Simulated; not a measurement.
# Li6P2, r2SCAN: a self-consistent calculation at fixed positions

Program: an electronic-structure code (development build), plane waves with its own PAW datasets. The cell is a crystal's, with a point defect. It was generated, and needn't be a real material.

## Input

Lengths are in Å, energies in eV and positions fractional. Keys for the starting density, mixing and convergence are left out.

```yaml
crystal:
  lattice:
    - [4.223798, -0.002948, -0.008452]
    - [-2.114453, 3.611918, 0.0234]
    - [-0.015103, 0.039565, 7.571214]
  atoms:
    - { symbol: Li, position: [0.042023, 0.975894, 0.283172] }
    - { symbol: Li, position: [0.977712, 0.007628, 0.73241] }
    - { symbol: Li, position: [0.334362, 0.639198, 0.574707] }
    - { symbol: Li, position: [0.670159, 0.397783, 0.090805] }
    - { symbol: P, position: [0.31039, 0.669397, 0.911637] }
    - { symbol: Li, position: [0.630247, 0.327302, 0.413495] }
    - { symbol: Li, position: [0.37336, 0.677435, 0.280468] }
    - { symbol: P, position: [0.628552, 0.301175, 0.713613] }
kpoints:
  mp_grid: { grid: [5, 5, 3], shift: [0.5, 0.0, 0.0] }
magnetization:
  spin_polarized: false
scf:
  occupations: { method: fermi_dirac }
  lower_state_search: "off"
hamiltonian:
  pseudopotentials: { kind: paw }
  xc: r2scan
basis:
  ecutwfc: 500
```

## Result

- Free energy: -2748.6000 eV per cell, -343.5750 eV per atom (its zero depends on the PAW datasets)
- Energy extrapolated to zero smearing: -2748.5556 eV per cell
- Valence electrons: 28
- k-points at the start of the run: 38
- Spin: not polarised

Electrons near each atom are the smooth valence density's integral over a sphere (radii in Å: Li 1.40, P 1.39). The spheres may overlap, only waves up to 11 Å⁻¹ are summed, and the values aren't ionic charges.

| Atom | Electrons |
|---|---|
| Li 1 | 2.72 |
| Li 2 | 3.02 |
| Li 3 | 2.93 |
| Li 4 | 2.74 |
| P 5 | 4.19 |
| Li 6 | 3.07 |
| Li 7 | 2.84 |
| P 8 | 4.40 |

Long-wave Fourier components of the smooth valence density, as its integral over the cell times exp(-iG·r), in electrons:

| h k l | d, Å | Re | Im |
|---|---|---|---|
| 0 0 1 | 7.571 | -1.18 | 2.21 |
| 0 0 2 | 3.785 | -3.95 | 0.55 |
| 1 -1 0 | 3.648 | -1.22 | -0.90 |
| 1 0 0 | 3.644 | -3.57 | -0.61 |
| 0 1 0 | 3.610 | -2.75 | 0.33 |
| 1 -1 -1 | 3.298 | 0.79 | 0.60 |
| 1 0 1 | 3.286 | 0.46 | 0.40 |
| 1 0 -1 | 3.281 | 0.72 | -0.37 |
| 1 -1 1 | 3.275 | -1.67 | -0.71 |
| 0 1 1 | 3.272 | 0.28 | 1.42 |
| 0 1 -1 | 3.245 | -1.45 | 0.35 |
| 1 -1 -2 | 2.638 | -2.69 | -0.16 |
| 1 0 2 | 2.628 | -1.75 | 0.67 |
| 0 1 2 | 2.626 | -4.65 | 0.70 |

This state isn't known to be the ground state.
